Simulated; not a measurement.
# O6Ge2Au2, r2SCAN: a self-consistent calculation at fixed positions

Program: an electronic-structure code (development build), plane waves with its own PAW datasets. The cell is a known structure type with other elements put in, at an estimated volume, with no exact symmetry. It was generated, and needn't be a real material.

## Input

Lengths are in Å, energies in eV and positions fractional. Keys for the starting density, mixing and convergence are left out.

```yaml
crystal:
  lattice:
    - [5.46044744, -0.15328965, -0.11824159]
    - [-2.86297646, 4.68600392, 0.06505056]
    - [-0.02411518, -3.06638211, 4.98777918]
  atoms:
    - { symbol: O, position: [0.556971, 0.476625, 0.794755] }
    - { symbol: O, position: [0.281604, 0.791181, 0.733102] }
    - { symbol: O, position: [0.97183, 0.252856, 0.791873] }
    - { symbol: O, position: [0.395931, 0.483758, 0.196715] }
    - { symbol: O, position: [0.670424, 0.121896, 0.189962] }
    - { symbol: O, position: [0.084558, 0.761013, 0.17452] }
    - { symbol: Ge, position: [0.398931, 0.707828, 0.03937] }
    - { symbol: Ge, position: [0.610478, 0.287636, 0.984157] }
    - { symbol: Au, position: [0.118722, 0.24278, 0.400096] }
    - { symbol: Au, position: [0.850678, 0.73608, 0.605571] }
kpoints:
  mp_grid: { grid: [4, 5, 4], shift: [0.5, 0.5, 0.5] }
magnetization:
  spin_polarized: false
scf:
  occupations: { method: methfessel_paxton, width: 0.0169 }
  lower_state_search: "off"
hamiltonian:
  pseudopotentials: { kind: paw }
  xc: r2scan
basis:
  ecutwfc: 500
```

## Result

- Free energy: -38333.6469 eV per cell, -3833.3647 eV per atom (its zero depends on the PAW datasets)
- Energy extrapolated to zero smearing: -38333.6469 eV per cell
- Valence electrons: 102
- k-points at the start of the run: 40
- Spin: not polarised

Electrons near each atom are the smooth valence density's integral over a sphere (radii in Å: O 0.95, Ge 1.40, Au 1.40). The spheres may overlap, only waves up to 11 Å⁻¹ are summed, and the values aren't ionic charges.

| Atom | Electrons |
|---|---|
| O 1 | 5.67 |
| O 2 | 5.60 |
| O 3 | 5.54 |
| O 4 | 5.70 |
| O 5 | 5.88 |
| O 6 | 5.56 |
| Ge 7 | 14.43 |
| Ge 8 | 13.29 |
| Au 9 | 17.63 |
| Au 10 | 17.63 |

Long-wave Fourier components of the smooth valence density, as its integral over the cell times exp(-iG·r), in electrons:

| h k l | d, Å | Re | Im |
|---|---|---|---|
| 0 0 1 | 4.988 | 6.55 | -0.33 |
| 1 -1 0 | 4.634 | 8.44 | 2.96 |
| 0 1 -1 | 4.399 | 5.79 | 2.15 |
| 1 0 0 | 4.333 | -0.85 | -1.23 |
| 1 -1 1 | 3.976 | -12.2 | 1.34 |
| 1 0 -1 | 3.970 | -18.1 | -1.62 |
| 0 1 0 | 3.922 | -10.7 | 0.08 |
| 1 -1 -1 | 3.011 | -31.7 | -2.04 |
| 0 1 -2 | 2.902 | -33.1 | -1.32 |
| 1 0 1 | 2.846 | -36.8 | 1.76 |
| 1 -2 1 | 2.742 | 25.2 | -1.90 |
| 2 -1 0 | 2.725 | 29.1 | 2.36 |
| 1 1 -1 | 2.612 | 23.3 | 5.25 |
| 1 0 -2 | 2.548 | -14.7 | -0.70 |

This state isn't known to be the ground state.
